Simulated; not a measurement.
# WMnS2, a composed functional: a self-consistent calculation at fixed positions

Program: an electronic-structure code (development build), plane waves with its own PAW datasets. The cell is a known structure type with other elements put in, at an estimated volume. It was generated, and needn't be a real material.

## Input

Lengths are in Å, energies in eV and positions fractional. Keys for the starting density, mixing and convergence are left out.

```yaml
crystal:
  lattice:
    - [3.44754648, 0.0, 0.0]
    - [-1.72377274, 2.98566914, 0.0]
    - [-1.72377274, 0.99522305, 6.25795402]
  atoms:
    - { symbol: W, position: [0.5, 0.5, 0.5] }
    - { symbol: Mn, position: [0.0, 0.0, 0.0] }
    - { symbol: S, position: [0.2667, 0.7333, 0.8001] }
    - { symbol: S, position: [0.7333, 0.2667, 0.1999] }
kpoints:
  mp_grid: { grid: [6, 6, 3], shift: [0.0, 0.0, 0.0] }
magnetization:
  spin_polarized: false
scf:
  occupations: { method: fermi_dirac }
  lower_state_search: "off"
hamiltonian:
  pseudopotentials: { kind: paw }
  xc: { exchange: b88, correlation: lyp }
basis:
  ecutwfc: 420
```

## Result

- Free energy: -16126.2118 eV per cell, -4031.5530 eV per atom (its zero depends on the PAW datasets)
- Energy extrapolated to zero smearing: -16126.0642 eV per cell
- Valence electrons: 41
- k-points at the start of the run: 34
- Spin: not polarised

Electrons near each atom are the smooth valence density's integral over a sphere (radii in Å: W 1.40, Mn 1.40, S 1.32). The spheres may overlap, only waves up to 11 Å⁻¹ are summed, and the values aren't ionic charges.

| Atom | Electrons |
|---|---|
| W 1 | 12.05 |
| Mn 2 | 14.87 |
| S 3 | 5.55 |
| S 4 | 5.55 |

Long-wave Fourier components of the smooth valence density, as its integral over the cell times exp(-iG·r), in electrons:

| h k l | d, Å | Re | Im |
|---|---|---|---|
| 0 0 1 | 6.258 | 4.87 | 0.00 |
| 0 0 2 | 3.129 | 13.9 | 0.00 |
| 0 1 0 | 2.949 | 2.69 | 0.00 |
| 1 0 0 | 2.949 | 2.69 | 0.00 |
| 1 -1 -1 | 2.949 | 2.69 | 0.00 |
| 1 0 -1 | 2.845 | 12.3 | 0.00 |
| 0 1 1 | 2.845 | 12.3 | 0.00 |
| 1 -1 0 | 2.845 | 12.3 | 0.00 |
| 0 1 -1 | 2.519 | 18.4 | 0.00 |
| 1 0 1 | 2.519 | 18.4 | 0.00 |
| 1 -1 -2 | 2.519 | 18.4 | 0.00 |
| 1 0 -2 | 2.337 | 2.01 | 0.00 |
| 0 1 2 | 2.337 | 2.01 | 0.00 |
| 1 -1 1 | 2.337 | 2.01 | 0.00 |

This state isn't known to be the ground state.
